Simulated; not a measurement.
# B2PdMg2H4, PBE: a self-consistent calculation at fixed positions

Program: an electronic-structure code (development build), plane waves with its own PAW datasets. The cell is a stack of two films. It was generated, and needn't be a real material.

## Input

Lengths are in Å, energies in eV and positions fractional. Keys for the starting density, mixing and convergence are left out.

```yaml
crystal:
  lattice:
    - [2.940624, -0.024393, 0.010162]
    - [1.437743, 3.870918, -0.000688]
    - [0.025478, -0.010833, 7.460069]
  atoms:
    - { symbol: B, position: [0.75602, 0.171976, 0.21193] }
    - { symbol: B, position: [0.387443, 0.036541, 0.094517] }
    - { symbol: Pd, position: [0.053448, 0.618593, 0.133078] }
    - { symbol: Mg, position: [0.887785, 0.094709, 0.467302] }
    - { symbol: Mg, position: [0.722225, 0.419156, 0.810251] }
    - { symbol: H, position: [0.169983, 0.543197, 0.600227] }
    - { symbol: H, position: [0.98592, 0.874823, 0.90703] }
    - { symbol: H, position: [0.610896, 0.660856, 0.370869] }
    - { symbol: H, position: [0.448802, 0.988518, 0.700385] }
kpoints:
  mp_grid: { grid: [6, 5, 3], shift: [0.5, 0.0, 0.0] }
magnetization:
  spin_polarized: false
scf:
  occupations: { method: fermi_dirac }
  lower_state_search: "off"
hamiltonian:
  pseudopotentials: { kind: paw }
  xc: pbe
basis:
  ecutwfc: 420
```

## Result

- Free energy: -11190.7356 eV per cell, -1243.4151 eV per atom (its zero depends on the PAW datasets)
- Energy extrapolated to zero smearing: -11190.6964 eV per cell
- Valence electrons: 48
- k-points at the start of the run: 45
- Spin: not polarised

Electrons near each atom are the smooth valence density's integral over a sphere (radii in Å: B 1.15, Pd 1.40, Mg 1.40, H 0.66). The spheres may overlap, only waves up to 11 Å⁻¹ are summed, and the values aren't ionic charges.

| Atom | Electrons |
|---|---|
| B 1 | 3.14 |
| B 2 | 3.00 |
| Pd 3 | 17.63 |
| Mg 4 | 9.16 |
| Mg 5 | 8.86 |
| H 6 | 0.61 |
| H 7 | 0.57 |
| H 8 | 0.55 |
| H 9 | 0.59 |

Long-wave Fourier components of the smooth valence density, as its integral over the cell times exp(-iG·r), in electrons:

| h k l | d, Å | Re | Im |
|---|---|---|---|
| 0 0 1 | 7.460 | 7.38 | -8.44 |
| 0 1 0 | 3.883 | -7.52 | 0.48 |
| 0 0 2 | 3.730 | -1.01 | -7.17 |
| 0 1 -1 | 3.448 | -19.4 | 8.94 |
| 0 1 1 | 3.440 | -5.01 | 6.47 |
| 1 0 0 | 2.765 | 13.2 | 7.69 |
| 1 1 0 | 2.735 | 5.51 | 5.30 |
| 0 1 -2 | 2.694 | -0.18 | -5.77 |
| 0 1 2 | 2.686 | 18.9 | 4.20 |
| 1 0 1 | 2.599 | -4.92 | -12.6 |
| 1 0 -1 | 2.586 | 7.33 | 4.50 |
| 1 1 1 | 2.572 | 2.99 | 8.67 |
| 1 1 -1 | 2.563 | -18.8 | -1.75 |
| 0 0 3 | 2.487 | -18.7 | -12.1 |

This state isn't known to be the ground state.
